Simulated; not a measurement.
# Co16C7Si, BLYP: a self-consistent calculation at fixed positions

Program: an electronic-structure code (development build), plane waves with its own PAW datasets. The cell is a crystal's, with a point defect. It was generated, and needn't be a real material.

## Input

Lengths are in Å, energies in eV and positions fractional. Keys for the starting density, mixing and convergence are left out.

```yaml
crystal:
  lattice:
    - [5.897555, 0.028203, -0.01675]
    - [0.009009, 4.508289, 4.526738]
    - [-0.034281, -4.524657, 4.54339]
  atoms:
    - { symbol: Co, position: [0.984444, 0.824743, 0.477579] }
    - { symbol: Co, position: [0.977655, 0.299269, 0.946982] }
    - { symbol: Co, position: [0.537672, 0.780192, 0.450714] }
    - { symbol: Co, position: [0.513465, 0.32178, 0.960507] }
    - { symbol: Co, position: [0.261522, 0.43664, 0.284152] }
    - { symbol: Co, position: [0.258095, 0.959737, 0.802494] }
    - { symbol: Co, position: [0.788104, 0.450819, 0.28841] }
    - { symbol: Co, position: [0.75261, 0.924029, 0.826198] }
    - { symbol: Co, position: [0.01241, 0.664354, 0.03849] }
    - { symbol: Co, position: [0.011312, 0.179362, 0.564484] }
    - { symbol: Co, position: [0.473802, 0.70948, 0.039506] }
    - { symbol: Co, position: [0.522319, 0.194594, 0.573092] }
    - { symbol: Co, position: [0.248852, 0.040263, 0.219438] }
    - { symbol: Co, position: [0.251912, 0.532985, 0.691859] }
    - { symbol: Co, position: [0.774887, 0.061231, 0.232241] }
    - { symbol: Co, position: [0.754018, 0.544229, 0.716398] }
    - { symbol: C, position: [0.979376, 0.993166, 0.035697] }
    - { symbol: C, position: [0.987972, 0.498901, 0.515286] }
    - { symbol: C, position: [0.501548, 0.011309, 0.037692] }
    - { symbol: Si, position: [0.496214, 0.49229, 0.505718] }
    - { symbol: C, position: [0.24748, 0.502941, 0.034598] }
    - { symbol: C, position: [0.263463, 0.990787, 0.481953] }
    - { symbol: C, position: [0.736651, 0.497901, 0.993958] }
    - { symbol: C, position: [0.753044, 0.006967, 0.522049] }
kpoints:
  mp_grid: { grid: [3, 3, 3], shift: [0.5, 0.5, 0.0] }
magnetization:
  spin_polarized: false
scf:
  occupations: { method: fermi_dirac }
  lower_state_search: "off"
hamiltonian:
  pseudopotentials: { kind: paw }
  xc: blyp
basis:
  ecutwfc: 420
```

## Result

- Free energy: -84539.8125 eV per cell, -3522.4922 eV per atom (its zero depends on the PAW datasets)
- Energy extrapolated to zero smearing: -84539.3582 eV per cell
- Valence electrons: 304
- k-points at the start of the run: 14
- Spin: not polarised

Electrons near each atom are the smooth valence density's integral over a sphere (radii in Å: Co 1.39, C 1.06, Si 1.40). The spheres may overlap, only waves up to 11 Å⁻¹ are summed, and the values aren't ionic charges.

| Atom | Electrons |
|---|---|
| Co 1 | 17.36 |
| Co 2 | 17.11 |
| Co 3 | 17.28 |
| Co 4 | 17.43 |
| Co 5 | 17.63 |
| Co 6 | 16.78 |
| Co 7 | 17.29 |
| Co 8 | 17.05 |
| Co 9 | 17.51 |
| Co 10 | 17.23 |
| Co 11 | 17.27 |
| Co 12 | 17.41 |
| Co 13 | 17.56 |
| Co 14 | 17.24 |
| Co 15 | 17.45 |
| Co 16 | 17.66 |
| C 17 | 3.95 |
| C 18 | 3.91 |
| C 19 | 3.87 |
| Si 20 | 6.42 |
| C 21 | 4.45 |
| C 22 | 4.08 |
| C 23 | 4.31 |
| C 24 | 4.25 |

Long-wave Fourier components of the smooth valence density, as the integral over the cell of the density times exp(-iG·r), in electrons:

| h k l | d, Å | Re | Im |
|---|---|---|---|
| 0 0 1 | 6.412 | 2.79 | 3.07 |
| 0 1 0 | 6.389 | -2.09 | -2.13 |
| 1 0 0 | 5.897 | 5.27 | 6.06 |
| 0 1 1 | 4.535 | -15.8 | -0.23 |
| 0 1 -1 | 4.516 | -9.23 | 2.64 |
| 1 0 -1 | 4.364 | 0.07 | -0.95 |
| 1 1 0 | 4.339 | 1.24 | -3.66 |
| 1 -1 0 | 4.327 | 2.28 | 3.87 |
| 1 0 1 | 4.317 | -5.57 | -4.73 |
| 1 -1 -1 | 3.605 | -17.6 | -4.00 |
| 1 1 -1 | 3.602 | 3.53 | -1.61 |
| 1 1 1 | 3.585 | 1.12 | -5.04 |
| 1 -1 1 | 3.569 | -5.63 | 1.15 |
| 0 0 2 | 3.206 | 14.9 | -2.17 |

This state isn't known to be the ground state. Spin polarisation was switched off, and a magnetic state may lie much lower.
